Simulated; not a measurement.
# Ru4Sc2, PBE: a self-consistent calculation at fixed positions

Program: an electronic-structure code (development build), plane waves with its own PAW datasets. The cell is a known structure type with other elements put in, at an estimated volume. It was generated, and needn't be a real material.

## Input

Lengths are in Å, energies in eV and positions fractional. Keys for the starting density, mixing and convergence are left out.

```yaml
crystal:
  lattice:
    - [0.0, 3.540355, 3.540355]
    - [3.540355, 0.0, 3.540355]
    - [3.540355, 3.540355, 0.0]
  atoms:
    - { symbol: Ru, position: [0.625, 0.625, 0.625] }
    - { symbol: Ru, position: [0.125, 0.625, 0.625] }
    - { symbol: Ru, position: [0.625, 0.625, 0.125] }
    - { symbol: Ru, position: [0.625, 0.125, 0.625] }
    - { symbol: Sc, position: [0.0, 0.0, 0.0] }
    - { symbol: Sc, position: [0.25, 0.25, 0.25] }
kpoints:
  mp_grid: { grid: [5, 5, 5], shift: [0.0, 0.0, 0.0] }
magnetization:
  spin_polarized: false
scf:
  occupations: { method: fermi_dirac }
  lower_state_search: "off"
hamiltonian:
  pseudopotentials: { kind: paw }
  xc: pbe
basis:
  ecutwfc: 420
```

## Result

- Free energy: -27787.8062 eV per cell, -4631.3010 eV per atom (its zero depends on the PAW datasets)
- Energy extrapolated to zero smearing: -27787.7211 eV per cell
- Valence electrons: 86
- k-points at the start of the run: 10
- Spin: not polarised

Electrons near each atom are the smooth valence density's integral over a sphere (radii in Å: Ru 1.40, Sc 1.40). The spheres may overlap, only waves up to 11 Å⁻¹ are summed, and the values aren't ionic charges.

| Atom | Electrons |
|---|---|
| Ru 1 | 15.68 |
| Ru 2 | 15.68 |
| Ru 3 | 15.68 |
| Ru 4 | 15.68 |
| Sc 5 | 9.79 |
| Sc 6 | 9.79 |

Long-wave Fourier components of the smooth valence density, as the integral over the cell of the density times exp(-iG·r), in electrons:

| h k l | d, Å | Re | Im |
|---|---|---|---|
| 0 0 1 | 4.088 | -9.10 | 9.10 |
| 0 1 0 | 4.088 | -9.10 | 9.10 |
| 1 0 0 | 4.088 | -9.10 | 9.10 |
| 1 1 1 | 4.088 | -9.10 | -9.10 |
| 1 1 2 | 2.503 | 10.5 | 0.00 |
| 1 -1 0 | 2.503 | 10.5 | 0.00 |
| 0 1 -1 | 2.503 | 10.5 | 0.00 |
| 1 0 -1 | 2.503 | 10.5 | 0.00 |
| 1 2 1 | 2.503 | 10.5 | 0.00 |
| 2 1 1 | 2.503 | 10.5 | 0.00 |
| 0 2 1 | 2.135 | 13.5 | 13.5 |
| 1 2 2 | 2.135 | 13.5 | -13.5 |
| 1 -1 1 | 2.135 | 13.5 | -13.5 |
| 1 -1 -1 | 2.135 | 13.5 | 13.5 |

This state isn't known to be the ground state.
